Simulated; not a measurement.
# Al2Ni2Cl6, a composed functional: a self-consistent calculation at fixed positions

Program: an electronic-structure code (development build), plane waves with its own PAW datasets. The cell is a known structure type with other elements put in, then strained and with its atoms displaced. It was generated, and needn't be a real material.

## Input

Lengths are in Å, energies in eV and positions fractional. Keys for the starting density, mixing and convergence are left out.

```yaml
crystal:
  lattice:
    - [6.385876, 0.006836, 0.018371]
    - [-3.187017, 5.536945, -0.01724]
    - [0.015228, -0.007709, 5.335626]
  atoms:
    - { symbol: Al, position: [0.320152, 0.675119, 0.735809] }
    - { symbol: Al, position: [0.662557, 0.331534, 0.26378] }
    - { symbol: Ni, position: [0.007032, 0.001593, 0.984681] }
    - { symbol: Ni, position: [0.999645, 0.002362, 0.488773] }
    - { symbol: Cl, position: [0.165711, 0.304335, 0.254906] }
    - { symbol: Cl, position: [0.832442, 0.142847, 0.75251] }
    - { symbol: Cl, position: [0.684038, 0.8312, 0.270137] }
    - { symbol: Cl, position: [0.846568, 0.692925, 0.75704] }
    - { symbol: Cl, position: [0.137682, 0.839367, 0.239852] }
    - { symbol: Cl, position: [0.284339, 0.143453, 0.728578] }
kpoints:
  mp_grid: { grid: [3, 3, 4], shift: [0.0, 0.0, 0.5] }
magnetization:
  spin_polarized: false
scf:
  occupations: { method: fermi_dirac, width: 0.1414 }
  lower_state_search: "off"
hamiltonian:
  pseudopotentials: { kind: paw }
  xc: { exchange: rpw86, correlation: lda }
basis:
  ecutwfc: 420
```

## Result

- Free energy: -19596.5164 eV per cell, -1959.6516 eV per atom (its zero depends on the PAW datasets)
- Energy extrapolated to zero smearing: -19596.2853 eV per cell
- Valence electrons: 84
- k-points at the start of the run: 18
- Spin: not polarised

Electrons near each atom are the smooth valence density's integral over a sphere (radii in Å: Al 1.40, Ni 1.38, Cl 1.28). The spheres may overlap, only waves up to 11 Å⁻¹ are summed, and the values aren't ionic charges.

| Atom | Electrons |
|---|---|
| Al 1 | 1.57 |
| Al 2 | 1.56 |
| Ni 3 | 18.72 |
| Ni 4 | 18.89 |
| Cl 5 | 6.48 |
| Cl 6 | 6.44 |
| Cl 7 | 6.43 |
| Cl 8 | 6.47 |
| Cl 9 | 6.51 |
| Cl 10 | 6.63 |

Long-wave Fourier components of the smooth valence density, as its integral over the cell times exp(-iG·r), in electrons:

| h k l | d, Å | Re | Im |
|---|---|---|---|
| 0 1 0 | 5.540 | 40.0 | 0.48 |
| 1 0 0 | 5.538 | 40.1 | -0.72 |
| 1 -1 0 | 5.528 | 40.9 | -0.73 |
| 0 0 1 | 5.335 | -1.24 | 0.41 |
| 1 -1 1 | 3.851 | 3.55 | -1.51 |
| 1 0 1 | 3.849 | -4.21 | 0.47 |
| 0 1 -1 | 3.849 | -5.20 | -0.79 |
| 0 1 1 | 3.838 | 4.30 | 1.92 |
| 1 0 -1 | 3.836 | 5.59 | -1.43 |
| 1 -1 -1 | 3.827 | -5.11 | -0.96 |
| 1 1 0 | 3.200 | 21.8 | -0.86 |
| 1 -2 0 | 3.194 | 21.9 | 0.28 |
| 2 -1 0 | 3.193 | 22.1 | -3.19 |
| 0 2 0 | 2.770 | 16.5 | -1.33 |

This state isn't known to be the ground state.
